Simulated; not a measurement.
# TmP, r2SCAN: a self-consistent calculation at fixed positions

Program: an electronic-structure code (development build), plane waves with its own PAW datasets. The cell is a known structure type with other elements put in, at an estimated volume. It was generated, and needn't be a real material.

## Input

Lengths are in Å, energies in eV and positions fractional. Keys for the starting density, mixing and convergence are left out.

```yaml
crystal:
  lattice:
    - [0.0, 2.80546983, 2.80546983]
    - [2.80546983, 0.0, 2.80546983]
    - [2.80546983, 2.80546983, 0.0]
  symmetry: { detect: false, time_reversal: true }
  atoms:
    - { symbol: Tm, position: [0.0, 0.0, 0.0], spin: 2.0 }
    - { symbol: P, position: [0.5, 0.5, 0.5] }
kpoints:
  mp_grid: { grid: [6, 6, 6], shift: [0.0, 0.0, 0.0] }
magnetization:
  spin_polarized: true
scf:
  occupations: { method: fermi_dirac, width: 0.0133 }
hamiltonian:
  pseudopotentials: { kind: paw }
  xc: r2scan
basis:
  ecutwfc: 500
```

## Result

- Free energy: -13685.3672 eV per cell, -6842.6836 eV per atom (its zero depends on the PAW datasets)
- Energy extrapolated to zero smearing: -13685.3656 eV per cell
- Valence electrons: 28
- k-points at the start of the run: 112
- Spin: collinear
- Total spin moment of the cell: about 1.9 μB

Electrons near each atom are the smooth valence density's integral over a sphere (radii in Å: Tm 1.40, P 1.39). The spheres may overlap, only waves up to 11 Å⁻¹ are summed, and the values aren't ionic charges. The spin moments are the program's own, from other spheres that don't overlap.

| Atom | Electrons | Spin moment, μB |
|---|---|---|
| Tm 1 | 20.69 | 1.84 |
| P 2 | 4.69 | 0.01 |

Long-wave Fourier components of the smooth valence density, as its integral over the cell times exp(-iG·r), in electrons:

| h k l | d, Å | Re | Im |
|---|---|---|---|
| 0 1 0 | 3.240 | 14.1 | 0.00 |
| 1 0 0 | 3.240 | 14.1 | 0.00 |
| 0 0 1 | 3.240 | 14.1 | 0.00 |
| 1 1 1 | 3.240 | 14.1 | 0.00 |
| 0 1 1 | 2.805 | 16.6 | 0.00 |
| 1 0 1 | 2.805 | 16.6 | 0.00 |
| 1 1 0 | 2.805 | 16.6 | 0.00 |
| 0 1 -1 | 1.984 | 11.7 | 0.00 |
| 1 0 -1 | 1.984 | 11.7 | 0.00 |
| 1 1 2 | 1.984 | 11.7 | 0.00 |
| 1 2 1 | 1.984 | 11.7 | 0.00 |
| 1 -1 0 | 1.984 | 11.7 | 0.00 |
| 2 1 1 | 1.984 | 11.7 | 0.00 |
| 0 1 2 | 1.692 | 9.67 | 0.00 |

This state isn't known to be the ground state. An open f shell has many self-consistent states, and a run often ends in a higher one.
